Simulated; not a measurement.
# Mg4Pd4Eu4, r2SCAN: a self-consistent calculation at fixed positions

Program: an electronic-structure code (development build), plane waves with its own PAW datasets. The cell is a slab in vacuum. It was generated, and needn't be a real material.

## Input

Lengths are in Å, energies in eV and positions fractional. Keys for the starting density, mixing and convergence are left out.

```yaml
crystal:
  lattice:
    - [7.514024, 0.0, 0.0]
    - [0.21736, -8.973992, 0.0]
    - [0.0, 0.0, 12.32191]
  atoms:
    - { symbol: Mg, position: [0.151581, 0.069407, 0.085694] }
    - { symbol: Mg, position: [0.376175, 0.544844, 0.258271] }
    - { symbol: Mg, position: [0.643797, 0.441632, 0.092024] }
    - { symbol: Mg, position: [0.865695, 0.913656, 0.263505] }
    - { symbol: Pd, position: [0.274291, 0.386918, 0.08137] }
    - { symbol: Pd, position: [0.227556, 0.852477, 0.256211] }
    - { symbol: Pd, position: [0.789124, 0.109317, 0.086538] }
    - { symbol: Pd, position: [0.73192, 0.617394, 0.258092] }
    - { symbol: Eu, position: [0.024012, 0.670018, 0.086486] }
    - { symbol: Eu, position: [0.468782, 0.182091, 0.259747] }
    - { symbol: Eu, position: [0.512301, 0.829893, 0.094344] }
    - { symbol: Eu, position: [0.001594, 0.315295, 0.254916] }
kpoints:
  mp_grid: { grid: [3, 2, 1], shift: [0.5, 0.0, 0.0] }
magnetization:
  spin_polarized: false
scf:
  occupations: { method: fermi_dirac }
  lower_state_search: standard
hamiltonian:
  pseudopotentials: { kind: paw }
  xc: r2scan
basis:
  ecutwfc: 500
```

## Result

- Free energy: -70737.5665 eV per cell, -5894.7972 eV per atom (its zero depends on the PAW datasets)
- Energy extrapolated to zero smearing: -70737.2113 eV per cell
- Valence electrons: 180
- k-points at the start of the run: 4
- Spin: not polarised

Electrons near each atom are the smooth valence density's integral over a sphere (radii in Å: Mg 1.40, Pd 1.40, Eu 1.40). The spheres may overlap, only waves up to 11 Å⁻¹ are summed, and the values aren't ionic charges.

| Atom | Electrons |
|---|---|
| Mg 1 | 8.85 |
| Mg 2 | 8.90 |
| Mg 3 | 8.85 |
| Mg 4 | 8.83 |
| Pd 5 | 17.20 |
| Pd 6 | 17.18 |
| Pd 7 | 17.14 |
| Pd 8 | 17.20 |
| Eu 9 | 14.67 |
| Eu 10 | 14.67 |
| Eu 11 | 14.67 |
| Eu 12 | 14.68 |

Long-wave Fourier components of the smooth valence density, as its integral over the cell times exp(-iG·r), in electrons:

| h k l | d, Å | Re | Im |
|---|---|---|---|
| 0 0 1 | 12.322 | 69.8 | -132 |
| 0 1 0 | 8.974 | -3.18 | 2.15 |
| 1 0 0 | 7.512 | 1.34 | -4.32 |
| 0 1 1 | 7.254 | 3.92 | -0.57 |
| 0 1 -1 | 7.254 | -4.58 | -6.07 |
| 1 0 1 | 6.414 | -1.08 | -2.18 |
| 1 0 -1 | 6.414 | 4.27 | -1.96 |
| 0 0 2 | 6.161 | -43.1 | -62.8 |
| 1 1 0 | 5.830 | 1.34 | 2.12 |
| 1 -1 0 | 5.693 | 6.32 | 1.47 |
| 1 1 1 | 5.270 | -3.23 | 8.75 |
| 1 1 -1 | 5.270 | 5.22 | 10.8 |
| 1 -1 1 | 5.168 | -4.16 | 7.11 |
| 1 -1 -1 | 5.168 | 5.83 | 17.2 |

This state isn't known to be the ground state.
